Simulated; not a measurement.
# V2Ge2Na2O10, a composed functional: a self-consistent calculation at fixed positions

Program: an electronic-structure code (development build), plane waves with its own PAW datasets. The cell is a known structure type with other elements put in, then strained and with its atoms displaced. It was generated, and needn't be a real material.

## Input

Lengths are in Å, energies in eV and positions fractional. Keys for the starting density, mixing and convergence are left out.

```yaml
crystal:
  lattice:
    - [6.604384, -0.111798, 0.02367]
    - [-0.144923, 8.757762, 0.034883]
    - [-3.048326, 0.07855, 6.528655]
  atoms:
    - { symbol: V, position: [0.748896, 0.265937, 0.02692] }
    - { symbol: V, position: [0.281228, 0.757015, 0.954612] }
    - { symbol: Ge, position: [0.221697, 0.435611, 0.236092] }
    - { symbol: Ge, position: [0.761426, 0.95415, 0.745014] }
    - { symbol: Na, position: [0.264229, 0.44138, 0.703496] }
    - { symbol: Na, position: [0.737345, 0.913133, 0.262264] }
    - { symbol: O, position: [0.746202, 0.183791, 0.744432] }
    - { symbol: O, position: [0.249971, 0.69112, 0.249179] }
    - { symbol: O, position: [0.858576, 0.021173, 0.10458] }
    - { symbol: O, position: [0.150993, 0.554749, 0.882842] }
    - { symbol: O, position: [0.05243, 0.336652, 0.079847] }
    - { symbol: O, position: [0.94983, 0.830197, 0.888107] }
    - { symbol: O, position: [0.631912, 0.464796, 0.865482] }
    - { symbol: O, position: [0.357676, 0.974785, 0.132081] }
    - { symbol: O, position: [0.421111, 0.200222, 0.925101] }
    - { symbol: O, position: [0.574452, 0.689849, 0.101406] }
kpoints:
  mp_grid: { grid: [3, 2, 3], shift: [0.0, 0.5, 0.5] }
magnetization:
  spin_polarized: false
scf:
  occupations: { method: fermi_dirac }
  lower_state_search: "off"
hamiltonian:
  pseudopotentials: { kind: paw }
  xc:
    exchange: { pbe: { weight: 1.0, kappa: 0.527, mu: 0.2665 } }
    correlation: { pbe: { weight: 1.0, beta: 0.0409 } }
basis:
  ecutwfc: 420
```

## Result

- Free energy: -23153.4349 eV per cell, -1447.0897 eV per atom (its zero depends on the PAW datasets)
- Energy extrapolated to zero smearing: -23153.2050 eV per cell
- Valence electrons: 132
- k-points at the start of the run: 9
- Spin: not polarised

Electrons near each atom are the smooth valence density's integral over a sphere (radii in Å: V 1.40, Ge 1.40, Na 1.40, O 0.95). The spheres may overlap, only waves up to 11 Å⁻¹ are summed, and the values aren't ionic charges.

| Atom | Electrons |
|---|---|
| V 1 | 12.06 |
| V 2 | 12.23 |
| Ge 3 | 14.21 |
| Ge 4 | 13.43 |
| Na 5 | 8.47 |
| Na 6 | 8.73 |
| O 7 | 5.41 |
| O 8 | 5.31 |
| O 9 | 5.42 |
| O 10 | 5.49 |
| O 11 | 5.96 |
| O 12 | 5.65 |
| O 13 | 5.34 |
| O 14 | 5.26 |
| O 15 | 5.32 |
| O 16 | 5.42 |

Long-wave Fourier components of the smooth valence density, as its integral over the cell times exp(-iG·r), in electrons:

| h k l | d, Å | Re | Im |
|---|---|---|---|
| 0 1 0 | 8.754 | -0.76 | 0.94 |
| 0 0 1 | 6.539 | 55.4 | 1.53 |
| 1 0 0 | 5.993 | -0.70 | -0.21 |
| 1 0 -1 | 5.791 | 14.2 | 0.36 |
| 0 1 1 | 5.260 | 3.97 | 2.47 |
| 0 1 -1 | 5.218 | -4.77 | -3.33 |
| 1 -1 0 | 5.008 | -12.1 | 39.9 |
| 1 -1 -1 | 4.905 | -27.9 | -2.59 |
| 1 1 0 | 4.884 | 11.5 | 36.9 |
| 1 1 -1 | 4.757 | 31.2 | -14.0 |
| 0 2 0 | 4.377 | 4.75 | 22.4 |
| 1 0 1 | 3.710 | -13.3 | -0.50 |
| 0 2 1 | 3.651 | -13.1 | 3.87 |
| 0 2 -1 | 3.624 | -20.2 | 0.22 |

This state isn't known to be the ground state.
